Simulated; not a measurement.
# Cs2YCl5BrNa, PBE: a self-consistent calculation at fixed positions

Program: an electronic-structure code (development build), plane waves with its own PAW datasets. The cell is a crystal's, with a point defect. It was generated, and needn't be a real material.

## Input

Lengths are in Å, energies in eV and positions fractional. Keys for the starting density, mixing and convergence are left out.

```yaml
crystal:
  lattice:
    - [0.007739, 5.573153, 5.599696]
    - [5.559958, 0.000731, 5.606704]
    - [5.540955, 5.561158, 0.019733]
  atoms:
    - { symbol: Cs, position: [0.250322, 0.244652, 0.244107] }
    - { symbol: Cs, position: [0.742492, 0.777375, 0.736898] }
    - { symbol: "Y", position: [0.001501, 0.986197, 0.992865] }
    - { symbol: Cl, position: [0.764986, 0.253026, 0.235074] }
    - { symbol: Br, position: [0.2428, 0.743818, 0.248079] }
    - { symbol: Cl, position: [0.252595, 0.755478, 0.75019] }
    - { symbol: Cl, position: [0.763061, 0.245033, 0.753702] }
    - { symbol: Cl, position: [0.236745, 0.245856, 0.761708] }
    - { symbol: Cl, position: [0.74901, 0.771559, 0.224654] }
    - { symbol: Na, position: [0.505531, 0.519576, 0.476671] }
kpoints:
  mp_grid: { grid: [3, 3, 3], shift: [0.0, 0.0, 0.5] }
magnetization:
  spin_polarized: false
scf:
  occupations: { method: gaussian, width: 0.0539 }
  lower_state_search: "off"
hamiltonian:
  pseudopotentials: { kind: paw }
  xc: pbe
basis:
  ecutwfc: 420
```

## Result

- Free energy: -24878.1825 eV per cell, -2487.8182 eV per atom (its zero depends on the PAW datasets)
- Energy extrapolated to zero smearing: -24878.1825 eV per cell
- Valence electrons: 80
- k-points at the start of the run: 14
- Spin: not polarised

Electrons near each atom are the smooth valence density's integral over a sphere (radii in Å: Cs 1.40, Y 1.40, Cl 1.28, Br 1.40, Na 1.40). The spheres may overlap, only waves up to 11 Å⁻¹ are summed, and the values aren't ionic charges.

| Atom | Electrons |
|---|---|
| Cs 1 | 6.67 |
| Cs 2 | 6.67 |
| Y 3 | 8.75 |
| Cl 4 | 6.21 |
| Br 5 | 6.14 |
| Cl 6 | 6.23 |
| Cl 7 | 6.22 |
| Cl 8 | 6.21 |
| Cl 9 | 6.24 |
| Na 10 | 8.23 |

Long-wave Fourier components of the smooth valence density, as its integral over the cell times exp(-iG·r), in electrons:

| h k l | d, Å | Re | Im |
|---|---|---|---|
| 1 1 1 | 6.441 | 1.14 | 1.32 |
| 0 1 0 | 6.440 | 3.16 | 1.23 |
| 1 0 0 | 6.429 | 2.09 | 0.44 |
| 0 0 1 | 6.411 | 2.69 | -0.45 |
| 1 1 0 | 5.593 | 15.0 | -0.70 |
| 1 0 1 | 5.567 | 15.7 | 1.37 |
| 0 1 1 | 5.546 | 15.0 | 1.36 |
| 2 1 1 | 3.950 | 14.0 | -0.73 |
| 1 2 1 | 3.948 | 12.6 | 1.11 |
| 0 1 -1 | 3.941 | 13.8 | -2.99 |
| 1 -1 0 | 3.933 | 13.8 | 2.56 |
| 1 0 -1 | 3.929 | 13.0 | -1.21 |
| 1 1 2 | 3.925 | 13.7 | 3.39 |
| 2 2 1 | 3.375 | -0.11 | 2.93 |

This state isn't known to be the ground state.
